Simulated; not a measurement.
# F8Ni2Ba2, PBE: a self-consistent calculation at fixed positions

Program: an electronic-structure code (development build), plane waves with its own PAW datasets. The cell is a known structure type with other elements put in, then strained and with its atoms displaced. It was generated, and needn't be a real material.

## Input

Lengths are in Å, energies in eV and positions fractional. Keys for the starting density, mixing and convergence are left out.

```yaml
crystal:
  lattice:
    - [-5.887412, 0.004763, 0.027446]
    - [-0.019747, -0.007591, 4.2418]
    - [-0.015826, 7.337954, 2.107712]
  atoms:
    - { symbol: F, position: [0.679409, 0.528099, 0.938699] }
    - { symbol: F, position: [0.177111, 0.473126, 0.058493] }
    - { symbol: Ni, position: [0.999294, 0.597097, 0.823309] }
    - { symbol: Ni, position: [0.494081, 0.418259, 0.175679] }
    - { symbol: F, position: [0.98908, 0.068795, 0.843645] }
    - { symbol: F, position: [0.489927, 0.91286, 0.16074] }
    - { symbol: F, position: [0.271391, 0.664568, 0.667832] }
    - { symbol: F, position: [0.776534, 0.325944, 0.331412] }
    - { symbol: F, position: [0.798792, 0.697167, 0.605201] }
    - { symbol: F, position: [0.302203, 0.304521, 0.397013] }
    - { symbol: Ba, position: [0.53804, 0.154684, 0.705501] }
    - { symbol: Ba, position: [0.038369, 0.857035, 0.293603] }
kpoints:
  mp_grid: { grid: [3, 5, 3], shift: [0.0, 0.5, 0.5] }
magnetization:
  spin_polarized: false
scf:
  occupations: { method: fermi_dirac }
  lower_state_search: "off"
hamiltonian:
  pseudopotentials: { kind: paw }
  xc: pbe
basis:
  ecutwfc: 420
```

## Result

- Free energy: -30055.3803 eV per cell, -2504.6150 eV per atom (its zero depends on the PAW datasets)
- Energy extrapolated to zero smearing: -30055.2577 eV per cell
- Valence electrons: 112
- k-points at the start of the run: 23
- Spin: not polarised

Electrons near each atom are the smooth valence density's integral over a sphere (radii in Å: F 0.96, Ni 1.38, Ba 1.40). The spheres may overlap, only waves up to 11 Å⁻¹ are summed, and the values aren't ionic charges.

| Atom | Electrons |
|---|---|
| F 1 | 6.69 |
| F 2 | 6.69 |
| Ni 3 | 17.57 |
| Ni 4 | 17.50 |
| F 5 | 6.67 |
| F 6 | 6.67 |
| F 7 | 6.71 |
| F 8 | 6.70 |
| F 9 | 6.71 |
| F 10 | 6.71 |
| Ba 11 | 7.32 |
| Ba 12 | 7.32 |

Long-wave Fourier components of the smooth valence density, as its integral over the cell times exp(-iG·r), in electrons:

| h k l | d, Å | Re | Im |
|---|---|---|---|
| 0 0 1 | 7.342 | 13.2 | 0.10 |
| 1 0 0 | 5.887 | 0.17 | -0.45 |
| 1 0 1 | 4.597 | -4.41 | 25.9 |
| 1 0 -1 | 4.589 | 4.83 | -26.2 |
| 0 1 0 | 4.079 | -30.6 | 1.51 |
| 0 1 1 | 4.071 | -30.9 | 1.20 |
| 0 0 2 | 3.671 | -24.8 | 0.06 |
| 1 1 0 | 3.366 | 0.71 | 17.8 |
| 1 1 1 | 3.363 | -0.17 | -16.4 |
| 1 -1 0 | 3.340 | 1.71 | -16.3 |
| 1 -1 -1 | 3.334 | -2.54 | 16.2 |
| 0 1 -1 | 3.211 | 7.69 | 0.66 |
| 0 1 2 | 3.200 | 7.17 | 0.24 |
| 1 0 2 | 3.117 | -6.30 | 30.7 |

This state isn't known to be the ground state.
